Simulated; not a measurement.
# Ca6Ta3, PBE: a self-consistent calculation at fixed positions

Program: an electronic-structure code (development build), plane waves with its own PAW datasets. The cell is a slab in vacuum. It was generated, and needn't be a real material.

## Input

Lengths are in Å, energies in eV and positions fractional. Keys for the starting density, mixing and convergence are left out.

```yaml
crystal:
  lattice:
    - [7.28314, 0.0, 0.0]
    - [-0.030721, -5.308114, 0.0]
    - [0.0, 0.0, 13.510181]
  atoms:
    - { symbol: Ca, position: [0.499217, 0.365818, 0.145677] }
    - { symbol: Ca, position: [0.838301, 0.366644, 0.019775] }
    - { symbol: Ca, position: [0.14559, 0.600917, 0.323649] }
    - { symbol: Ca, position: [0.543817, 0.838359, 0.026574] }
    - { symbol: Ca, position: [0.819266, 0.885528, 0.15411] }
    - { symbol: Ca, position: [0.143594, 0.14915, 0.176048] }
    - { symbol: Ta, position: [0.506297, 0.870909, 0.264755] }
    - { symbol: Ta, position: [0.809839, 0.368586, 0.266525] }
    - { symbol: Ta, position: [0.153773, 0.587392, 0.087933] }
kpoints:
  mp_grid: { grid: [3, 4, 1], shift: [0.5, 0.0, 0.0] }
magnetization:
  spin_polarized: false
scf:
  occupations: { method: fermi_dirac }
  lower_state_search: "off"
hamiltonian:
  pseudopotentials: { kind: paw }
  xc: pbe
basis:
  ecutwfc: 420
```

## Result

- Free energy: -40680.3749 eV per cell, -4520.0417 eV per atom (its zero depends on the PAW datasets)
- Energy extrapolated to zero smearing: -40680.1364 eV per cell
- Valence electrons: 99
- k-points at the start of the run: 7
- Spin: not polarised

Electrons near each atom are the smooth valence density's integral over a sphere (radii in Å: Ca 1.40, Ta 1.40). The spheres may overlap, only waves up to 11 Å⁻¹ are summed, and the values aren't ionic charges.

| Atom | Electrons |
|---|---|
| Ca 1 | 8.86 |
| Ca 2 | 8.66 |
| Ca 3 | 8.57 |
| Ca 4 | 8.60 |
| Ca 5 | 8.93 |
| Ca 6 | 8.88 |
| Ta 7 | 10.94 |
| Ta 8 | 11.02 |
| Ta 9 | 11.15 |

Long-wave Fourier components of the smooth valence density, as its integral over the cell times exp(-iG·r), in electrons:

| h k l | d, Å | Re | Im |
|---|---|---|---|
| 0 0 1 | 13.510 | 38.6 | -67.2 |
| 1 0 0 | 7.283 | 1.20 | 5.59 |
| 0 0 2 | 6.755 | -16.3 | -27.5 |
| 1 0 1 | 6.411 | 0.92 | 3.70 |
| 1 0 -1 | 6.411 | -2.28 | 5.92 |
| 0 1 0 | 5.308 | -10.7 | 3.56 |
| 1 0 2 | 4.953 | 0.46 | -0.13 |
| 1 0 -2 | 4.953 | 0.96 | 0.39 |
| 0 1 1 | 4.941 | -2.22 | 4.91 |
| 0 1 -1 | 4.941 | -4.49 | -5.29 |
| 0 0 3 | 4.503 | 3.46 | 0.38 |
| 1 -1 0 | 4.301 | -19.6 | 12.5 |
| 1 1 0 | 4.278 | -5.68 | -4.47 |
| 0 1 2 | 4.174 | -7.83 | 1.61 |

This state isn't known to be the ground state.
